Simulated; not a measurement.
# Te2Rb4Cl12, r2SCAN: a self-consistent calculation at fixed positions

Program: an electronic-structure code (development build), plane waves with its own PAW datasets. The cell is strained, with displaced atoms. It was generated, and needn't be a real material. It carries a charge of +2 e.

## Input

Lengths are in Å, energies in eV and positions fractional. Keys for the starting density, mixing and convergence are left out.

```yaml
crystal:
  lattice:
    - [-4.978481, 9.995021, 4.979753]
    - [5.063683, -0.035364, 5.135684]
    - [5.042846, 5.036957, -0.014527]
  atoms:
    - { symbol: Te, position: [0.00148, 0.996062, 0.999034] }
    - { symbol: Te, position: [0.494515, 0.494422, 0.998582] }
    - { symbol: Rb, position: [0.120614, 0.373436, 0.253056] }
    - { symbol: Rb, position: [0.625114, 0.879636, 0.24388] }
    - { symbol: Rb, position: [0.377271, 0.133644, 0.738965] }
    - { symbol: Rb, position: [0.88206, 0.634833, 0.746352] }
    - { symbol: Cl, position: [0.37839, 0.605043, 0.254031] }
    - { symbol: Cl, position: [0.874076, 0.133105, 0.238647] }
    - { symbol: Cl, position: [0.1212, 0.862212, 0.260596] }
    - { symbol: Cl, position: [0.621871, 0.369144, 0.257005] }
    - { symbol: Cl, position: [0.10926, 0.87946, 0.762335] }
    - { symbol: Cl, position: [0.619541, 0.382065, 0.750609] }
    - { symbol: Cl, position: [0.376052, 0.622337, 0.748827] }
    - { symbol: Cl, position: [0.874361, 0.120311, 0.757704] }
    - { symbol: Cl, position: [0.114912, 0.367849, 0.74717] }
    - { symbol: Cl, position: [0.617484, 0.864222, 0.762091] }
    - { symbol: Cl, position: [0.37814, 0.144223, 0.246405] }
    - { symbol: Cl, position: [0.880265, 0.633214, 0.232614] }
kpoints:
  mp_grid: { grid: [2, 3, 3], shift: [0.5, 0.5, 0.5] }
magnetization:
  spin_polarized: false
scf:
  occupations: { method: fermi_dirac }
  lower_state_search: "off"
hamiltonian:
  pseudopotentials: { kind: paw }
  xc: r2scan
total_charge: 2
basis:
  ecutwfc: 500
```

## Result

- Free energy: -40136.5421 eV per cell, -2229.8079 eV per atom (its zero depends on the PAW datasets)
- Energy extrapolated to zero smearing: -40136.4447 eV per cell
- Valence electrons: 150
- k-points at the start of the run: 9
- Spin: not polarised

Electrons near each atom are the smooth valence density's integral over a sphere (radii in Å: Te 1.40, Rb 1.40, Cl 1.28). The spheres may overlap, only waves up to 11 Å⁻¹ are summed, and the values aren't ionic charges.

| Atom | Electrons |
|---|---|
| Te 1 | 13.92 |
| Te 2 | 13.92 |
| Rb 3 | 7.43 |
| Rb 4 | 7.43 |
| Rb 5 | 7.43 |
| Rb 6 | 7.43 |
| Cl 7 | 6.18 |
| Cl 8 | 6.14 |
| Cl 9 | 6.14 |
| Cl 10 | 6.13 |
| Cl 11 | 6.23 |
| Cl 12 | 6.16 |
| Cl 13 | 6.16 |
| Cl 14 | 6.16 |
| Cl 15 | 6.16 |
| Cl 16 | 6.15 |
| Cl 17 | 6.20 |
| Cl 18 | 6.16 |

Long-wave Fourier components of the smooth valence density, as the integral over the cell of the density times exp(-iG·r), in electrons:

| h k l | d, Å | Re | Im |
|---|---|---|---|
| 1 0 0 | 11.535 | 0.61 | -0.05 |
| 0 1 0 | 6.188 | -1.11 | -0.98 |
| 1 0 1 | 6.101 | 0.73 | 1.43 |
| 0 1 1 | 6.093 | -0.33 | 1.63 |
| 1 -1 0 | 5.886 | 28.9 | -0.35 |
| 0 0 1 | 5.855 | 27.4 | 0.14 |
| 1 1 1 | 5.832 | 28.2 | 1.22 |
| 2 0 0 | 5.767 | 31.7 | 0.83 |
| 1 1 0 | 5.103 | 21.0 | 3.97 |
| 1 -1 -1 | 5.032 | 20.9 | -1.00 |
| 2 0 1 | 5.025 | 20.5 | 3.03 |
| 1 0 -1 | 4.637 | 0.78 | 0.70 |
| 2 -1 0 | 4.630 | -1.45 | -2.26 |
| 2 1 1 | 4.618 | -0.89 | -2.11 |

This state isn't known to be the ground state.
